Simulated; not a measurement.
# SeO2Yb2, PBE: a self-consistent calculation at fixed positions

Program: an electronic-structure code (development build), plane waves with its own PAW datasets. The cell is strained, with displaced atoms. It was generated, and needn't be a real material.

## Input

Lengths are in Å, energies in eV and positions fractional. Keys for the starting density, mixing and convergence are left out.

```yaml
crystal:
  lattice:
    - [1.845606, 3.147223, -0.070175]
    - [-1.767148, 3.101925, 0.07099]
    - [-0.251365, 0.000838, 6.661963]
  atoms:
    - { symbol: Se, position: [0.9915, 0.98007, 0.988892] }
    - { symbol: O, position: [0.324829, 0.332975, 0.622678] }
    - { symbol: O, position: [0.675189, 0.682492, 0.382563] }
    - { symbol: Yb, position: [0.377501, 0.318663, 0.312021] }
    - { symbol: Yb, position: [0.685919, 0.671573, 0.72476] }
kpoints:
  mp_grid: { grid: [6, 6, 3], shift: [0.5, 0.0, 0.0] }
magnetization:
  spin_polarized: false
scf:
  occupations: { method: gaussian, width: 0.0514 }
  lower_state_search: "off"
hamiltonian:
  pseudopotentials: { kind: paw }
  xc: pbe
basis:
  ecutwfc: 420
```

## Result

- Free energy: -34200.4605 eV per cell, -6840.0921 eV per atom (its zero depends on the PAW datasets)
- Energy extrapolated to zero smearing: -34200.4492 eV per cell
- Valence electrons: 76
- k-points at the start of the run: 54
- Spin: not polarised

Electrons near each atom are the smooth valence density's integral over a sphere (radii in Å: Se 1.40, O 0.95, Yb 1.40). The spheres may overlap, only waves up to 11 Å⁻¹ are summed, and the values aren't ionic charges.

| Atom | Electrons |
|---|---|
| Se 1 | 15.23 |
| O 2 | 5.80 |
| O 3 | 5.81 |
| Yb 4 | 22.53 |
| Yb 5 | 22.41 |

Long-wave Fourier components of the smooth valence density, as its integral over the cell times exp(-iG·r), in electrons:

| h k l | d, Å | Re | Im |
|---|---|---|---|
| 0 0 1 | 6.647 | -5.38 | 2.53 |
| 0 0 2 | 3.324 | -16.8 | 8.43 |
| 1 0 0 | 3.156 | -11.8 | 4.40 |
| 1 1 0 | 3.124 | -10.6 | 4.99 |
| 0 1 0 | 3.088 | -8.09 | 1.17 |
| 1 0 -1 | 2.927 | 38.8 | -2.78 |
| 0 1 1 | 2.875 | -4.80 | 3.54 |
| 1 1 1 | 2.829 | 38.6 | -5.96 |
| 1 1 -1 | 2.825 | -3.37 | 2.06 |
| 1 0 1 | 2.781 | -0.60 | 7.39 |
| 0 1 -1 | 2.732 | 37.9 | 5.04 |
| 1 0 -2 | 2.369 | 17.1 | -0.53 |
| 0 1 2 | 2.341 | 24.7 | -1.71 |
| 1 1 2 | 2.278 | 12.9 | 2.73 |

This state isn't known to be the ground state.
